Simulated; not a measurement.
# B4P2Fe10, r2SCAN: a self-consistent calculation at fixed positions

Program: an electronic-structure code (development build), plane waves with its own PAW datasets. The cell is strained, with displaced atoms. It was generated, and needn't be a real material.

## Input

Lengths are in Å, energies in eV and positions fractional. Keys for the starting density, mixing and convergence are left out.

```yaml
crystal:
  lattice:
    - [-0.027001, 5.518174, 0.062664]
    - [5.45947, -0.027001, -0.014723]
    - [2.730109, 2.686534, -5.051268]
  atoms:
    - { symbol: B, position: [0.890238, 0.374753, 0.994585] }
    - { symbol: B, position: [0.396456, 0.12751, 0.968645] }
    - { symbol: B, position: [0.138717, 0.637008, 0.003103] }
    - { symbol: B, position: [0.622707, 0.902443, 0.996093] }
    - { symbol: P, position: [0.264499, 0.243798, 0.496372] }
    - { symbol: P, position: [0.737527, 0.735906, 0.522609] }
    - { symbol: Fe, position: [0.034216, 0.991823, 0.976899] }
    - { symbol: Fe, position: [0.495676, 0.503883, 0.008456] }
    - { symbol: Fe, position: [0.812661, 0.317117, 0.709886] }
    - { symbol: Fe, position: [0.298134, 0.470198, 0.731739] }
    - { symbol: Fe, position: [0.487035, 0.974001, 0.700068] }
    - { symbol: Fe, position: [0.977243, 0.794963, 0.738566] }
    - { symbol: Fe, position: [0.683558, 0.520238, 0.297182] }
    - { symbol: Fe, position: [0.185182, 0.688702, 0.298008] }
    - { symbol: Fe, position: [0.012116, 0.16073, 0.299315] }
    - { symbol: Fe, position: [0.511734, 0.058405, 0.272189] }
kpoints:
  mp_grid: { grid: [4, 4, 4], shift: [0.5, 0.5, 0.0] }
magnetization:
  spin_polarized: false
scf:
  occupations: { method: gaussian, width: 0.0212 }
  lower_state_search: "off"
hamiltonian:
  pseudopotentials: { kind: paw }
  xc: r2scan
basis:
  ecutwfc: 500
```

## Result

- Free energy: -47001.3508 eV per cell, -2937.5844 eV per atom (its zero depends on the PAW datasets)
- Energy extrapolated to zero smearing: -47001.3483 eV per cell
- Valence electrons: 182
- k-points at the start of the run: 32
- Spin: not polarised

Electrons near each atom are the smooth valence density's integral over a sphere (radii in Å: B 1.15, P 1.39, Fe 1.40). The spheres may overlap, only waves up to 11 Å⁻¹ are summed, and the values aren't ionic charges.

| Atom | Electrons |
|---|---|
| B 1 | 3.14 |
| B 2 | 3.29 |
| B 3 | 3.24 |
| B 4 | 3.16 |
| P 5 | 5.58 |
| P 6 | 5.48 |
| Fe 7 | 16.65 |
| Fe 8 | 16.55 |
| Fe 9 | 16.44 |
| Fe 10 | 16.46 |
| Fe 11 | 16.59 |
| Fe 12 | 16.44 |
| Fe 13 | 16.23 |
| Fe 14 | 16.26 |
| Fe 15 | 16.20 |
| Fe 16 | 16.43 |

Long-wave Fourier components of the smooth valence density, as its integral over the cell times exp(-iG·r), in electrons:

| h k l | d, Å | Re | Im |
|---|---|---|---|
| 0 0 1 | 5.074 | 5.17 | 3.03 |
| 1 0 0 | 4.894 | -0.16 | -3.13 |
| 0 1 1 | 4.818 | -2.71 | 1.82 |
| 1 0 1 | 4.801 | -0.08 | -0.03 |
| 0 1 0 | 4.797 | -0.22 | -0.93 |
| 1 -1 0 | 3.900 | 1.14 | -7.39 |
| 1 1 1 | 3.862 | 3.19 | -2.72 |
| 1 -1 -1 | 3.122 | 26.3 | -0.90 |
| 1 1 0 | 3.091 | 22.8 | 1.97 |
| 1 -1 1 | 3.062 | 18.7 | -3.21 |
| 1 1 2 | 3.055 | 17.0 | 2.35 |
| 1 0 -1 | 2.914 | -0.07 | -7.58 |
| 0 1 2 | 2.882 | -1.89 | 1.78 |
| 0 1 -1 | 2.869 | 2.52 | 2.96 |

This state isn't known to be the ground state.
